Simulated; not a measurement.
# HSnPtCa, HSE06: a self-consistent calculation at fixed positions

Program: an electronic-structure code (development build), plane waves with its own PAW datasets. The cell is a known structure type with other elements put in, then strained and with its atoms displaced. It was generated, and needn't be a real material.

## Input

Lengths are in Å, energies in eV and positions fractional. Keys for the starting density, mixing and convergence are left out.

```yaml
crystal:
  lattice:
    - [2.09295, 3.714134, 0.001751]
    - [-2.077066, 3.704964, 0.012968]
    - [-0.012708, 0.009627, 4.910097]
  atoms:
    - { symbol: H, position: [0.610764, 0.71092, 0.979431] }
    - { symbol: Sn, position: [0.302513, 0.306675, 0.500002] }
    - { symbol: Pt, position: [0.64981, 0.670729, 0.615537] }
    - { symbol: Ca, position: [0.97045, 0.010036, 0.983378] }
kpoints:
  mp_grid: { grid: [3, 3, 2], shift: [0, 0, 0] }
magnetization:
  spin_polarized: false
scf:
  occupations: { method: fermi_dirac }
hamiltonian:
  pseudopotentials: { kind: paw }
  xc: hse06
basis:
  ecutwfc: 420
```

## Result

The hybrid ran on the mesh above. Its free energy and density were then corrected to a 5×5×4 mesh, by adding the change that a PBE run showed between the two meshes.

- Free energy: -20388.6786 eV per cell, -5097.1696 eV per atom (its zero depends on the PAW datasets)
- Valence electrons: 43
- k-points at the start of the run: 10
- Spin: not polarised

Electrons near each atom are the smooth valence density's integral over a sphere (radii in Å: H 0.66, Sn 1.40, Pt 1.40, Ca 1.40). The spheres may overlap, only waves up to 11 Å⁻¹ are summed, and the values aren't ionic charges.

| Atom | Electrons |
|---|---|
| H 1 | 0.64 |
| Sn 2 | 12.60 |
| Pt 3 | 17.35 |
| Ca 4 | 8.42 |

Long-wave Fourier components of the smooth valence density, as its integral over the cell times exp(-iG·r), in electrons:

| h k l | d, Å | Re | Im |
|---|---|---|---|
| 0 0 1 | 4.910 | -13.8 | 10.8 |
| 1 1 0 | 3.709 | -6.79 | -5.49 |
| 1 0 0 | 3.642 | -4.78 | 3.06 |
| 0 1 0 | 3.628 | -3.09 | 2.69 |
| 1 1 1 | 2.965 | 21.3 | -0.31 |
| 1 1 -1 | 2.954 | 8.34 | 4.71 |
| 1 0 -1 | 2.929 | 17.9 | 6.16 |
| 0 1 1 | 2.927 | 5.55 | -1.98 |
| 1 0 1 | 2.921 | 6.18 | -1.07 |
| 0 1 -1 | 2.909 | 17.9 | 3.55 |
| 0 0 2 | 2.455 | 12.7 | -7.45 |
| 2 1 0 | 2.131 | 15.8 | 5.66 |
| 1 2 0 | 2.123 | 16.2 | 3.36 |
| 1 -1 0 | 2.085 | 16.2 | 2.23 |

This state isn't known to be the ground state.
